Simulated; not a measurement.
# O6W2, PBE: a self-consistent calculation at fixed positions

Program: an electronic-structure code (development build), plane waves with its own PAW datasets. The cell is strained, with displaced atoms. It was generated, and needn't be a real material.

## Input

Lengths are in Å, energies in eV and positions fractional. Keys for the starting density, mixing and convergence are left out.

```yaml
crystal:
  lattice:
    - [5.53579377, 0.05736995, 0.01864132]
    - [0.05736995, 5.56662642, 0.00645335]
    - [0.01256059, 0.00434829, 3.73375079]
  atoms:
    - { symbol: O, position: [0.24619921, 0.26226074, 0.44588667], spin: 0.0 }
    - { symbol: O, position: [0.75734569, 0.7198949, 0.54829556], spin: 0.0 }
    - { symbol: W, position: [0.23262394, 0.25343407, 0.90527969], spin: 1.0 }
    - { symbol: W, position: [0.7436922, 0.77831433, 0.06104478], spin: 1.0 }
    - { symbol: O, position: [0.99652173, 0.99466094, 0.96907172], spin: 0.0 }
    - { symbol: O, position: [0.50138198, 0.99970289, 0.00369826], spin: 0.0 }
    - { symbol: O, position: [0.49426754, 0.48958715, 0.01124772], spin: 0.0 }
    - { symbol: O, position: [0.01842379, 0.48329525, 0.98948869], spin: 0.0 }
kpoints:
  mp_grid: { grid: [3, 3, 5], shift: [0.0, 0.0, 0.0] }
magnetization:
  spin_polarized: true
scf:
  occupations: { method: fermi_dirac, width: 0.0615 }
hamiltonian:
  pseudopotentials: { kind: paw }
  xc: pbe
basis:
  ecutwfc: 420
```

## Result

- Free energy: -24175.2268 eV per cell, -3021.9033 eV per atom (its zero depends on the PAW datasets)
- Energy extrapolated to zero smearing: -24175.2266 eV per cell
- Valence electrons: 64
- k-points at the start of the run: 23
- Spin: collinear, with every site's spin moment under 0.01 μB

Electrons near each atom are the smooth valence density's integral over a sphere (radii in Å: O 0.95, W 1.40). The spheres may overlap, only waves up to 11 Å⁻¹ are summed, and the values aren't ionic charges.

| Atom | Electrons |
|---|---|
| O 1 | 5.91 |
| O 2 | 5.80 |
| W 3 | 13.75 |
| W 4 | 13.18 |
| O 5 | 5.76 |
| O 6 | 5.77 |
| O 7 | 5.62 |
| O 8 | 5.78 |

Long-wave Fourier components of the smooth valence density, as its integral over the cell times exp(-iG·r), in electrons:

| h k l | d, Å | Re | Im |
|---|---|---|---|
| 0 1 0 | 5.566 | 0.14 | -1.04 |
| 1 0 0 | 5.535 | 1.06 | -0.64 |
| 1 1 0 | 3.966 | -28.0 | 0.91 |
| 1 -1 0 | 3.885 | 27.6 | 3.46 |
| 0 0 1 | 3.734 | 25.5 | 2.31 |
| 1 0 1 | 3.105 | 3.94 | 2.36 |
| 0 1 1 | 3.104 | 6.16 | 0.05 |
| 0 1 -1 | 3.098 | -1.77 | -0.06 |
| 1 0 -1 | 3.086 | -3.98 | -2.05 |
| 0 2 0 | 2.783 | -3.92 | 3.54 |
| 2 0 0 | 2.767 | -4.41 | -2.38 |
| 1 1 1 | 2.727 | -2.35 | 0.72 |
| 1 1 -1 | 2.710 | -4.01 | 2.20 |
| 1 -1 1 | 2.696 | 3.41 | 4.75 |

This state isn't known to be the ground state.
